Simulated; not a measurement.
# Na8Cl7, PBE: a self-consistent calculation at fixed positions

Program: an electronic-structure code (development build), plane waves with its own PAW datasets. The cell is a crystal's, with a point defect. It was generated, and needn't be a real material.

## Input

Lengths are in Å, energies in eV and positions fractional. Keys for the starting density, mixing and convergence are left out.

```yaml
crystal:
  lattice:
    - [0.0, 5.60064055, 5.60064055]
    - [5.60064055, 0.0, 5.60064055]
    - [5.60064055, 5.60064055, 0.0]
  atoms:
    - { symbol: Na, position: [0.0, 0.0, 0.0] }
    - { symbol: Na, position: [0.0, 0.0, 0.5], spin: 0.1667 }
    - { symbol: Na, position: [0.0, 0.5, 0.0], spin: 0.1667 }
    - { symbol: Na, position: [0.0, 0.5, 0.5], spin: 0.1667 }
    - { symbol: Na, position: [0.5, 0.0, 0.0], spin: 0.1667 }
    - { symbol: Na, position: [0.5, 0.0, 0.5], spin: 0.1667 }
    - { symbol: Na, position: [0.5, 0.5, 0.0], spin: 0.1667 }
    - { symbol: Na, position: [0.5, 0.5, 0.5] }
    - { symbol: Cl, position: [0.25, 0.25, 0.25] }
    - { symbol: Cl, position: [0.25, 0.25, 0.75] }
    - { symbol: Cl, position: [0.25, 0.75, 0.25] }
    - { symbol: Cl, position: [0.25, 0.75, 0.75] }
    - { symbol: Cl, position: [0.75, 0.25, 0.25] }
    - { symbol: Cl, position: [0.75, 0.25, 0.75] }
    - { symbol: Cl, position: [0.75, 0.75, 0.25] }
kpoints:
  mp_grid: { grid: [3, 3, 3], shift: [0.0, 0.0, 0.0] }
magnetization:
  spin_polarized: true
scf:
  occupations: { method: gaussian, width: 0.0262 }
hamiltonian:
  pseudopotentials: { kind: paw }
  xc: pbe
basis:
  ecutwfc: 420
```

## Result

- Free energy: -19472.4656 eV per cell, -1298.1644 eV per atom (its zero depends on the PAW datasets)
- Energy extrapolated to zero smearing: -19472.4649 eV per cell
- Valence electrons: 121
- k-points at the start of the run: 4
- Spin: collinear
- Total spin moment of the cell: about 0.9 μB

Electrons near each atom are the smooth valence density's integral over a sphere (radii in Å: Na 1.40, Cl 1.28). The spheres may overlap, only waves up to 11 Å⁻¹ are summed, and the values aren't ionic charges. The spin moments are the program's own, from other spheres that don't overlap.

| Atom | Electrons | Spin moment, μB |
|---|---|---|
| Na 1 | 8.27 | 0.00 |
| Na 2 | 8.25 | 0.02 |
| Na 3 | 8.25 | 0.02 |
| Na 4 | 8.25 | 0.02 |
| Na 5 | 8.25 | 0.02 |
| Na 6 | 8.25 | 0.02 |
| Na 7 | 8.25 | 0.02 |
| Na 8 | 8.27 | 0.00 |
| Cl 9 | 6.26 | 0.00 |
| Cl 10 | 6.25 | 0.01 |
| Cl 11 | 6.25 | 0.01 |
| Cl 12 | 6.25 | 0.01 |
| Cl 13 | 6.25 | 0.01 |
| Cl 14 | 6.25 | 0.01 |
| Cl 15 | 6.25 | 0.01 |

Long-wave Fourier components of the smooth valence density, as its integral over the cell times exp(-iG·r), in electrons:

| h k l | d, Å | Re | Im |
|---|---|---|---|
| 0 0 1 | 6.467 | 0.00 | -6.06 |
| 0 1 0 | 6.467 | 0.00 | -6.06 |
| 1 0 0 | 6.467 | 0.00 | -6.06 |
| 1 1 1 | 6.467 | 0.00 | 6.06 |
| 0 1 1 | 5.601 | 5.78 | 0.00 |
| 1 0 1 | 5.601 | 5.78 | 0.00 |
| 1 1 0 | 5.601 | 5.78 | 0.00 |
| 0 1 -1 | 3.960 | -4.73 | 0.00 |
| 1 0 -1 | 3.960 | -4.73 | 0.00 |
| 1 1 2 | 3.960 | -4.73 | 0.00 |
| 1 -1 0 | 3.960 | -4.73 | 0.00 |
| 1 2 1 | 3.960 | -4.73 | 0.00 |
| 2 1 1 | 3.960 | -4.73 | 0.00 |
| 0 1 2 | 3.377 | 0.00 | 4.08 |

This state isn't known to be the ground state.
